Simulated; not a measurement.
# B2Np, r2SCAN: a self-consistent calculation at fixed positions

Program: an electronic-structure code (development build), plane waves with its own PAW datasets. The cell matches entry 4027827 of the Crystallography Open Database, at 1.020 times its volume per atom.

## Input

Lengths are in Å, energies in eV and positions fractional. Keys for the starting density, mixing and convergence are left out.

```yaml
crystal:
  lattice:
    - [3.18575555, 0.0, 0.0]
    - [-1.59287778, 2.75894483, 0.0]
    - [0.0, 0.0, 4.0010674]
  atoms:
    - { symbol: B, position: [0.3333, 0.6667, 0.5] }
    - { symbol: B, position: [0.6666, 0.3333, 0.5] }
    - { symbol: Np, position: [0.0, 0.0, 0.0] }
kpoints:
  mp_grid: { grid: [6, 6, 5], shift: [0.0, 0.0, 0.5] }
magnetization:
  spin_polarized: false
scf:
  occupations: { method: cold, width: 0.2098 }
  lower_state_search: standard
hamiltonian:
  pseudopotentials: { kind: paw }
  xc: r2scan
basis:
  ecutwfc: 500
```

## Result

- Free energy: -14885.8375 eV per cell, -4961.9458 eV per atom (its zero depends on the PAW datasets)
- Energy extrapolated to zero smearing: -14885.8308 eV per cell
- Valence electrons: 21
- k-points at the start of the run: 39
- Spin: not polarised

Electrons near each atom are the smooth valence density's integral over a sphere (radii in Å: B 1.15, Np 1.40). The spheres may overlap, only waves up to 11 Å⁻¹ are summed, and the values aren't ionic charges.

| Atom | Electrons |
|---|---|
| B 1 | 3.13 |
| B 2 | 3.13 |
| Np 3 | 12.29 |

Long-wave Fourier components of the smooth valence density, as the integral over the cell of the density times exp(-iG·r), in electrons:

| h k l | d, Å | Re | Im |
|---|---|---|---|
| 0 0 1 | 4.001 | 5.19 | 0.00 |
| 1 0 0 | 2.759 | 4.33 | 0.00 |
| 1 -1 0 | 2.759 | 4.33 | 0.00 |
| 0 1 0 | 2.759 | 4.33 | 0.00 |
| 1 0 1 | 2.271 | 4.54 | 0.00 |
| 1 0 -1 | 2.271 | 4.54 | 0.00 |
| 1 -1 1 | 2.271 | 4.54 | 0.00 |
| 1 -1 -1 | 2.271 | 4.54 | 0.00 |
| 0 1 1 | 2.271 | 4.54 | 0.00 |
| 0 1 -1 | 2.271 | 4.54 | 0.00 |
| 0 0 2 | 2.001 | 3.74 | 0.00 |
| 1 0 2 | 1.620 | 1.13 | 0.00 |
| 1 0 -2 | 1.620 | 1.13 | 0.00 |
| 1 -1 2 | 1.620 | 1.13 | 0.00 |

This state isn't known to be the ground state.
